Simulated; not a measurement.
# TlWO6Sr2, r2SCANh: a self-consistent calculation at fixed positions

Program: an electronic-structure code (development build), plane waves with its own PAW datasets. The cell is a known structure type with other elements put in, at an estimated volume. It was generated, and needn't be a real material.

## Input

Lengths are in Å, energies in eV and positions fractional. Keys for the starting density, mixing and convergence are left out.

```yaml
crystal:
  lattice:
    - [0.0, 4.15592, 4.15592]
    - [4.15592, 0.0, 4.15592]
    - [4.15592, 4.15592, 0.0]
  atoms:
    - { symbol: Tl, position: [0.5, 0.5, 0.5] }
    - { symbol: W, position: [0.0, 0.0, 0.0] }
    - { symbol: O, position: [0.725, 0.275, 0.275] }
    - { symbol: O, position: [0.275, 0.725, 0.275] }
    - { symbol: O, position: [0.275, 0.725, 0.725] }
    - { symbol: O, position: [0.725, 0.275, 0.725] }
    - { symbol: O, position: [0.275, 0.275, 0.725] }
    - { symbol: O, position: [0.725, 0.725, 0.275] }
    - { symbol: Sr, position: [0.25, 0.25, 0.25] }
    - { symbol: Sr, position: [0.75, 0.75, 0.75] }
kpoints:
  mp_grid: { grid: [2, 2, 2], shift: [0, 0, 0] }
magnetization:
  spin_polarized: false
scf:
  occupations: { method: fermi_dirac }
hamiltonian:
  pseudopotentials: { kind: paw }
  xc: r2scanh
total_charge: -2
basis:
  ecutwfc: 500
```

## Result

The hybrid ran on the mesh above. Its free energy and density were then corrected to a 4×4×4 mesh, by adding the change that an r2SCAN run showed between the two meshes.

- Free energy: -32344.3292 eV per cell, -3234.4329 eV per atom (its zero depends on the PAW datasets)
- Valence electrons: 85
- k-points at the start of the run: 3
- Spin: not polarised

Electrons near each atom are the smooth valence density's integral over a sphere (radii in Å: Tl 1.40, W 1.40, O 0.95, Sr 1.40). The spheres may overlap, only waves up to 11 Å⁻¹ are summed, and the values aren't ionic charges.

| Atom | Electrons |
|---|---|
| Tl 1 | 13.60 |
| W 2 | 12.28 |
| O 3 | 5.83 |
| O 4 | 5.83 |
| O 5 | 5.83 |
| O 6 | 5.83 |
| O 7 | 5.83 |
| O 8 | 5.83 |
| Sr 9 | 8.01 |
| Sr 10 | 8.01 |

Long-wave Fourier components of the smooth valence density, as its integral over the cell times exp(-iG·r), in electrons:

| h k l | d, Å | Re | Im |
|---|---|---|---|
| 0 0 1 | 4.799 | -4.35 | 0.00 |
| 0 1 0 | 4.799 | -4.35 | 0.00 |
| 1 0 0 | 4.799 | -4.35 | 0.00 |
| 1 1 1 | 4.799 | -4.35 | 0.00 |
| 0 1 1 | 4.156 | 17.4 | 0.00 |
| 1 0 1 | 4.156 | 17.4 | 0.00 |
| 1 1 0 | 4.156 | 17.4 | 0.00 |
| 0 1 -1 | 2.939 | 14.7 | 0.00 |
| 1 0 -1 | 2.939 | 14.7 | 0.00 |
| 1 1 2 | 2.939 | 14.7 | 0.00 |
| 1 2 1 | 2.939 | 14.7 | 0.00 |
| 1 -1 0 | 2.939 | 14.7 | 0.00 |
| 2 1 1 | 2.939 | 14.7 | 0.00 |
| 0 1 2 | 2.506 | 1.31 | 0.00 |

This state isn't known to be the ground state.
